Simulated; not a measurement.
# Br4Rb2I2Pd, B3LYP5: a self-consistent calculation at fixed positions

Program: an electronic-structure code (development build), plane waves with its own PAW datasets. The cell matches entry 1535202 of the Crystallography Open Database, at 0.987 times its volume per atom.

## Input

Lengths are in Å, energies in eV and positions fractional. Keys for the starting density, mixing and convergence are left out.

```yaml
crystal:
  lattice:
    - [-4.185939, 4.185939, 4.491053]
    - [4.185939, -4.185939, 4.491053]
    - [4.185939, 4.185939, -4.491053]
  atoms:
    - { symbol: Br, position: [0.2043, 0.2043, 0.4086] }
    - { symbol: Br, position: [0.2043, 0.7957, 0.0] }
    - { symbol: Br, position: [0.7957, 0.7957, 0.5914] }
    - { symbol: Br, position: [0.7957, 0.2043, 0.0] }
    - { symbol: Rb, position: [0.25, 0.75, 0.5] }
    - { symbol: Rb, position: [0.75, 0.25, 0.5] }
    - { symbol: I, position: [0.3473, 0.3473, 0.0] }
    - { symbol: I, position: [0.6527, 0.6527, 0.0] }
    - { symbol: Pd, position: [0.0, 0.0, 0.0] }
kpoints:
  mp_grid: { grid: [2, 2, 2], shift: [0, 0, 0] }
magnetization:
  spin_polarized: false
scf:
  occupations: { method: fermi_dirac, width: 0.0119 }
hamiltonian:
  pseudopotentials: { kind: paw }
  xc: b3lyp5
basis:
  ecutwfc: 420
```

## Result

The hybrid ran on the mesh above. Its free energy and density were then corrected to a 3×3×3 mesh, by adding the change that a BLYP run showed between the two meshes.

- Free energy: -39744.8890 eV per cell, -4416.0988 eV per atom (its zero depends on the PAW datasets)
- Valence electrons: 98
- k-points at the start of the run: 4
- Spin: not polarised

Electrons near each atom are the smooth valence density's integral over a sphere (radii in Å: Br 1.40, Rb 1.40, I 1.40, Pd 1.40). The spheres may overlap, only waves up to 11 Å⁻¹ are summed, and the values aren't ionic charges.

| Atom | Electrons |
|---|---|
| Br 1 | 6.13 |
| Br 2 | 6.13 |
| Br 3 | 6.13 |
| Br 4 | 6.13 |
| Rb 5 | 7.43 |
| Rb 6 | 7.43 |
| I 7 | 15.05 |
| I 8 | 15.05 |
| Pd 9 | 17.42 |

Long-wave Fourier components of the smooth valence density, as its integral over the cell times exp(-iG·r), in electrons:

| h k l | d, Å | Re | Im |
|---|---|---|---|
| 0 1 0 | 6.124 | 5.57 | 0.00 |
| 0 1 -1 | 6.124 | 5.57 | 0.00 |
| 1 0 0 | 6.124 | 5.57 | 0.00 |
| 1 0 -1 | 6.124 | 5.57 | 0.00 |
| 0 0 1 | 5.920 | 32.8 | 0.00 |
| 1 -1 0 | 5.920 | 32.8 | 0.00 |
| 1 1 -1 | 4.491 | 12.4 | 0.00 |
| 1 -1 1 | 4.186 | 35.6 | 0.00 |
| 1 -1 -1 | 4.186 | 35.6 | 0.00 |
| 0 2 -1 | 3.578 | 16.4 | 0.00 |
| 1 1 0 | 3.578 | 16.4 | 0.00 |
| 1 1 -2 | 3.578 | 16.4 | 0.00 |
| 2 0 -1 | 3.578 | 16.4 | 0.00 |
| 0 1 1 | 3.456 | -3.63 | 0.00 |

This state isn't known to be the ground state.
